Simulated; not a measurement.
# Cs2AgAuCl6, a composed functional: a self-consistent calculation at fixed positions

Program: an electronic-structure code (development build), plane waves with its own PAW datasets. The cell is disordered. It was generated, and needn't be a real material.

## Input

Lengths are in Å, energies in eV and positions fractional. Keys for the starting density, mixing and convergence are left out.

```yaml
crystal:
  lattice:
    - [6.131373, 0.807145, -0.278266]
    - [-0.302307, 6.594448, 1.138277]
    - [1.761078, -0.925807, 7.48565]
  atoms:
    - { symbol: Cs, position: [0.861088, 0.120727, 0.912361] }
    - { symbol: Cs, position: [0.416824, 0.654577, 0.953339] }
    - { symbol: Ag, position: [0.530767, 0.946309, 0.312899] }
    - { symbol: Au, position: [0.706338, 0.281016, 0.488019] }
    - { symbol: Cl, position: [0.015903, 0.572597, 0.594501] }
    - { symbol: Cl, position: [0.032613, 0.004546, 0.34431] }
    - { symbol: Cl, position: [0.286479, 0.946704, 0.620948] }
    - { symbol: Cl, position: [0.061286, 0.425839, 0.282444] }
    - { symbol: Cl, position: [0.303244, 0.313308, 0.67305] }
    - { symbol: Cl, position: [0.314308, 0.18212, 0.085803] }
kpoints:
  mp_grid: { grid: [3, 3, 3], shift: [0.5, 0.5, 0.5] }
magnetization:
  spin_polarized: false
scf:
  occupations: { method: fermi_dirac }
  lower_state_search: "off"
hamiltonian:
  pseudopotentials: { kind: paw }
  xc: { exchange: rpbe, correlation: lda }
basis:
  ecutwfc: 420
```

## Result

- Free energy: -39007.8987 eV per cell, -3900.7899 eV per atom (its zero depends on the PAW datasets)
- Energy extrapolated to zero smearing: -39007.7883 eV per cell
- Valence electrons: 98
- k-points at the start of the run: 14
- Spin: not polarised

Electrons near each atom are the smooth valence density's integral over a sphere (radii in Å: Cs 1.40, Ag 1.40, Au 1.40, Cl 1.28). The spheres may overlap, only waves up to 11 Å⁻¹ are summed, and the values aren't ionic charges.

| Atom | Electrons |
|---|---|
| Cs 1 | 6.72 |
| Cs 2 | 6.71 |
| Ag 3 | 17.81 |
| Au 4 | 17.60 |
| Cl 5 | 6.12 |
| Cl 6 | 6.20 |
| Cl 7 | 6.22 |
| Cl 8 | 6.16 |
| Cl 9 | 6.16 |
| Cl 10 | 6.24 |

Long-wave Fourier components of the smooth valence density, as the integral over the cell of the density times exp(-iG·r), in electrons:

| h k l | d, Å | Re | Im |
|---|---|---|---|
| 0 0 1 | 7.636 | -23.3 | -12.9 |
| 0 1 0 | 6.678 | 15.3 | -19.5 |
| 1 0 0 | 6.089 | -10.9 | -0.06 |
| 1 0 1 | 5.194 | 5.45 | -4.52 |
| 0 1 1 | 5.088 | -0.02 | -4.95 |
| 0 1 -1 | 4.968 | -2.34 | 24.1 |
| 1 1 0 | 4.667 | -3.27 | -3.36 |
| 1 0 -1 | 4.420 | -5.18 | -18.9 |
| 1 -1 0 | 4.348 | -23.8 | 4.48 |
| 1 1 1 | 4.262 | -5.41 | 13.4 |
| 1 -1 1 | 3.955 | 28.8 | 22.8 |
| 0 0 2 | 3.818 | 4.66 | 8.08 |
| 1 1 -1 | 3.752 | 1.55 | -15.0 |
| 1 -1 -1 | 3.624 | 13.6 | 1.76 |

This state isn't known to be the ground state.
